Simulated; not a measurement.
# ZrC, a composed functional: a self-consistent calculation at fixed positions

Program: an electronic-structure code (development build), plane waves with its own PAW datasets. The cell matches entry 1011322 of the Crystallography Open Database, at 0.984 times its volume per atom.

## Input

Lengths are in Å, energies in eV and positions fractional. Keys for the starting density, mixing and convergence are left out.

```yaml
crystal:
  lattice:
    - [0.0, 2.367067, 2.367067]
    - [2.367067, 0.0, 2.367067]
    - [2.367067, 2.367067, 0.0]
  atoms:
    - { symbol: Zr, position: [0.0, 0.0, 0.0] }
    - { symbol: C, position: [0.5, 0.5, 0.5] }
kpoints:
  mp_grid: { grid: [7, 7, 7], shift: [0.0, 0.0, 0.0] }
magnetization:
  spin_polarized: false
scf:
  occupations: { method: fermi_dirac, width: 0.1003 }
  lower_state_search: "off"
hamiltonian:
  pseudopotentials: { kind: paw }
  xc: { exchange: rpw86, correlation: lyp }
basis:
  ecutwfc: 420
```

## Result

- Free energy: -4477.6429 eV per cell, -2238.8214 eV per atom (its zero depends on the PAW datasets)
- Energy extrapolated to zero smearing: -4477.6374 eV per cell
- Valence electrons: 16
- k-points at the start of the run: 20
- Spin: not polarised

Electrons near each atom are the smooth valence density's integral over a sphere (radii in Å: Zr 1.40, C 1.06). The spheres may overlap, only waves up to 11 Å⁻¹ are summed, and the values aren't ionic charges.

| Atom | Electrons |
|---|---|
| Zr 1 | 10.20 |
| C 2 | 3.89 |

Long-wave Fourier components of the smooth valence density, as its integral over the cell times exp(-iG·r), in electrons:

| h k l | d, Å | Re | Im |
|---|---|---|---|
| 0 0 1 | 2.733 | 3.04 | 0.00 |
| 0 1 0 | 2.733 | 3.04 | 0.00 |
| 1 0 0 | 2.733 | 3.04 | 0.00 |
| 1 1 1 | 2.733 | 3.04 | 0.00 |
| 0 1 1 | 2.367 | 6.12 | 0.00 |
| 1 0 1 | 2.367 | 6.12 | 0.00 |
| 1 1 0 | 2.367 | 6.12 | 0.00 |
| 0 1 -1 | 1.674 | 2.75 | 0.00 |
| 1 0 -1 | 1.674 | 2.75 | 0.00 |
| 1 1 2 | 1.674 | 2.75 | 0.00 |
| 1 2 1 | 1.674 | 2.75 | 0.00 |
| 1 -1 0 | 1.674 | 2.75 | 0.00 |
| 2 1 1 | 1.674 | 2.75 | 0.00 |
| 0 1 2 | 1.427 | 0.84 | 0.00 |

This state isn't known to be the ground state.
